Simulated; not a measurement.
# Mn2V2O7, LDA: a self-consistent calculation at fixed positions

Program: an electronic-structure code (development build), plane waves with its own PAW datasets. The cell matches entry 9009314 of the Crystallography Open Database, at 1.043 times its volume per atom.

## Input

Lengths are in Å, energies in eV and positions fractional. Keys for the starting density, mixing and convergence are left out.

```yaml
crystal:
  lattice:
    - [3.40696733, 4.42109662, 0.0]
    - [3.40696733, -4.42109662, 0.0]
    - [1.18421905, 0.0, -4.89495867]
  atoms:
    - { symbol: Mn, position: [0.311, 0.689, 0.5], spin: 4.5 }
    - { symbol: Mn, position: [0.689, 0.311, 0.5], spin: -4.5 }
    - { symbol: V, position: [0.239, 0.239, 0.097], spin: 2.0 }
    - { symbol: V, position: [0.761, 0.761, 0.903], spin: -2.0 }
    - { symbol: O, position: [0.0, 0.0, 0.0] }
    - { symbol: O, position: [0.41, 0.41, 0.781] }
    - { symbol: O, position: [0.59, 0.59, 0.219] }
    - { symbol: O, position: [0.392, 0.07, 0.286] }
    - { symbol: O, position: [0.93, 0.608, 0.714] }
    - { symbol: O, position: [0.608, 0.93, 0.714] }
    - { symbol: O, position: [0.07, 0.392, 0.286] }
kpoints:
  mp_grid: { grid: [4, 4, 4], shift: [0.5, 0.5, 0.0] }
magnetization:
  spin_polarized: true
scf:
  occupations: { method: fermi_dirac, width: 0.0662 }
hamiltonian:
  pseudopotentials: { kind: paw }
  xc: lda
basis:
  ecutwfc: 420
```

## Result

- Free energy: -17293.4538 eV per cell, -1572.1322 eV per atom (its zero depends on the PAW datasets)
- Energy extrapolated to zero smearing: -17293.4537 eV per cell
- Valence electrons: 98
- k-points at the start of the run: 32
- Spin: collinear
- Total spin moment of the cell: about 0.0 μB

Electrons near each atom are the smooth valence density's integral over a sphere (radii in Å: Mn 1.40, V 1.40, O 0.95). The spheres may overlap, only waves up to 11 Å⁻¹ are summed, and the values aren't ionic charges. The spin moments are the program's own, from other spheres that don't overlap.

| Atom | Electrons | Spin moment, μB |
|---|---|---|
| Mn 1 | 13.98 | 3.99 |
| Mn 2 | 13.98 | -3.99 |
| V 3 | 14.45 | 0.00 |
| V 4 | 14.45 | 0.00 |
| O 5 | 5.68 | 0.00 |
| O 6 | 5.69 | 0.00 |
| O 7 | 5.69 | 0.00 |
| O 8 | 5.67 | -0.01 |
| O 9 | 5.67 | -0.01 |
| O 10 | 5.67 | 0.01 |
| O 11 | 5.67 | 0.01 |

Long-wave Fourier components of the smooth valence density, as its integral over the cell times exp(-iG·r), in electrons:

| h k l | d, Å | Re | Im |
|---|---|---|---|
| 0 1 0 | 5.301 | -10.5 | 0.00 |
| 1 0 0 | 5.301 | -10.5 | 0.00 |
| 0 0 1 | 4.895 | -5.33 | 0.00 |
| 1 -1 0 | 4.421 | 9.20 | 0.00 |
| 0 1 1 | 3.990 | -3.07 | 0.00 |
| 1 0 1 | 3.990 | -3.07 | 0.00 |
| 1 1 0 | 3.311 | -5.29 | 0.00 |
| 0 1 -1 | 3.300 | 26.6 | 0.00 |
| 1 0 -1 | 3.300 | 26.6 | 0.00 |
| 1 -1 1 | 3.281 | 37.9 | 0.00 |
| 1 -1 -1 | 3.281 | 37.9 | 0.00 |
| 1 1 1 | 3.102 | -38.8 | 0.00 |
| 1 -2 0 | 2.693 | 13.8 | 0.00 |
| 2 -1 0 | 2.693 | 13.8 | 0.00 |

This state isn't known to be the ground state.
